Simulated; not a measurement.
# Pr2Cu2Ga6, PBE: a self-consistent calculation at fixed positions

Program: an electronic-structure code (development build), plane waves with its own PAW datasets. The cell is strained, with displaced atoms. It was generated, and needn't be a real material.

## Input

Lengths are in Å, energies in eV and positions fractional. Keys for the starting density, mixing and convergence are left out.

```yaml
crystal:
  lattice:
    - [-2.037781, 2.128551, 5.14051]
    - [4.180441, -0.097353, 0.081155]
    - [-0.194706, 8.364841, -0.018195]
  atoms:
    - { symbol: Pr, position: [0.295162, 0.151345, 0.937038] }
    - { symbol: Pr, position: [0.300508, 0.156326, 0.424961] }
    - { symbol: Cu, position: [0.035429, 0.51224, 0.24039] }
    - { symbol: Cu, position: [0.034098, 0.508912, 0.747599] }
    - { symbol: Ga, position: [0.790219, 0.397072, 0.553919] }
    - { symbol: Ga, position: [0.800575, 0.400696, 0.049855] }
    - { symbol: Ga, position: [0.794729, 0.901054, 0.297596] }
    - { symbol: Ga, position: [0.794504, 0.9004, 0.805252] }
    - { symbol: Ga, position: [0.485929, 0.748596, 0.634006] }
    - { symbol: Ga, position: [0.491006, 0.744475, 0.130539] }
kpoints:
  mp_grid: { grid: [4, 5, 3], shift: [0.0, 0.0, 0.5] }
magnetization:
  spin_polarized: false
scf:
  occupations: { method: fermi_dirac }
  lower_state_search: "off"
hamiltonian:
  pseudopotentials: { kind: paw }
  xc: pbe
basis:
  ecutwfc: 420
```

## Result

- Free energy: -49821.4184 eV per cell, -4982.1418 eV per atom (its zero depends on the PAW datasets)
- Energy extrapolated to zero smearing: -49820.9497 eV per cell
- Valence electrons: 142
- k-points at the start of the run: 31
- Spin: not polarised

Electrons near each atom are the smooth valence density's integral over a sphere (radii in Å: Pr 1.40, Cu 1.40, Ga 1.40). The spheres may overlap, only waves up to 11 Å⁻¹ are summed, and the values aren't ionic charges.

| Atom | Electrons |
|---|---|
| Pr 1 | 10.43 |
| Pr 2 | 10.42 |
| Cu 3 | 18.87 |
| Cu 4 | 18.86 |
| Ga 5 | 12.19 |
| Ga 6 | 12.25 |
| Ga 7 | 12.21 |
| Ga 8 | 12.21 |
| Ga 9 | 12.32 |
| Ga 10 | 12.37 |

Long-wave Fourier components of the smooth valence density, as its integral over the cell times exp(-iG·r), in electrons:

| h k l | d, Å | Re | Im |
|---|---|---|---|
| 0 0 1 | 7.760 | 2.03 | -0.46 |
| 1 0 1 | 5.318 | 0.97 | 0.09 |
| 1 0 0 | 5.183 | 18.1 | 16.1 |
| 0 1 0 | 3.925 | -23.8 | 10.0 |
| 0 0 2 | 3.880 | -24.2 | -11.5 |
| 1 0 2 | 3.872 | -23.2 | 12.3 |
| 1 -1 0 | 3.821 | -23.7 | 13.8 |
| 1 -1 1 | 3.719 | -0.46 | -0.30 |
| 1 0 -1 | 3.719 | 1.88 | 0.11 |
| 0 1 1 | 3.632 | -0.44 | 0.19 |
| 0 1 -1 | 3.387 | -0.43 | 0.87 |
| 1 -1 -1 | 3.196 | 0.16 | 1.50 |
| 1 -1 2 | 3.025 | 21.9 | -3.75 |
| 0 1 2 | 2.887 | 20.9 | -1.31 |

This state isn't known to be the ground state.
